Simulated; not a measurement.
# Al4C4B3, r2SCAN: a self-consistent calculation at fixed positions

Program: an electronic-structure code (development build), plane waves with its own PAW datasets. The cell is a known structure type with other elements put in, at an estimated volume. It was generated, and needn't be a real material.

## Input

Lengths are in Å, energies in eV and positions fractional. Keys for the starting density, mixing and convergence are left out.

```yaml
crystal:
  lattice:
    - [3.09022, 0.0, 0.0]
    - [-0.013076, 3.121632, 0.0]
    - [-1.186918, -0.591577, 9.980772]
  atoms:
    - { symbol: Al, position: [0.198, 0.9717, 0.34983] }
    - { symbol: Al, position: [0.802, 0.0283, 0.65017] }
    - { symbol: Al, position: [0.6124, 0.4354, 0.13729] }
    - { symbol: Al, position: [0.3876, 0.5646, 0.86271] }
    - { symbol: C, position: [0.123, 0.927, 0.1202] }
    - { symbol: C, position: [0.877, 0.073, 0.8798] }
    - { symbol: C, position: [0.697, 0.464, 0.3317] }
    - { symbol: C, position: [0.303, 0.536, 0.6683] }
    - { symbol: B, position: [0.0, 0.0, 0.0] }
    - { symbol: B, position: [0.74, 0.477, 0.455] }
    - { symbol: B, position: [0.26, 0.523, 0.545] }
kpoints:
  mp_grid: { grid: [6, 6, 2], shift: [0.5, 0.0, 0.0] }
magnetization:
  spin_polarized: false
scf:
  occupations: { method: fermi_dirac }
  lower_state_search: "off"
hamiltonian:
  pseudopotentials: { kind: paw }
  xc: r2scan
basis:
  ecutwfc: 500
```

## Result

- Free energy: -3629.9848 eV per cell, -329.9986 eV per atom (its zero depends on the PAW datasets)
- Energy extrapolated to zero smearing: -3629.9757 eV per cell
- Valence electrons: 37
- k-points at the start of the run: 36
- Spin: not polarised

Electrons near each atom are the smooth valence density's integral over a sphere (radii in Å: Al 1.40, C 1.06, B 1.15). The spheres may overlap, only waves up to 11 Å⁻¹ are summed, and the values aren't ionic charges.

| Atom | Electrons |
|---|---|
| Al 1 | 2.46 |
| Al 2 | 2.46 |
| Al 3 | 2.72 |
| Al 4 | 2.72 |
| C 5 | 4.46 |
| C 6 | 4.46 |
| C 7 | 4.62 |
| C 8 | 4.62 |
| B 9 | 4.84 |
| B 10 | 4.25 |
| B 11 | 4.25 |

Long-wave Fourier components of the smooth valence density, as its integral over the cell times exp(-iG·r), in electrons:

| h k l | d, Å | Re | Im |
|---|---|---|---|
| 0 0 1 | 9.981 | -0.43 | 0.00 |
| 0 0 2 | 4.990 | 1.41 | 0.00 |
| 0 0 3 | 3.327 | 1.40 | 0.00 |
| 0 1 0 | 3.116 | -2.00 | 0.00 |
| 1 0 0 | 3.068 | 2.82 | 0.00 |
| 1 0 -1 | 3.036 | 2.09 | 0.00 |
| 0 1 -1 | 3.026 | 8.67 | 0.00 |
| 0 1 1 | 2.926 | 8.95 | 0.00 |
| 1 0 1 | 2.840 | 6.49 | 0.00 |
| 1 0 -2 | 2.764 | 9.64 | 0.00 |
| 0 1 -2 | 2.716 | -1.08 | 0.00 |
| 0 1 2 | 2.576 | 4.40 | 0.00 |
| 0 0 4 | 2.495 | -4.17 | 0.00 |
| 1 0 2 | 2.486 | -5.04 | 0.00 |

This state isn't known to be the ground state.
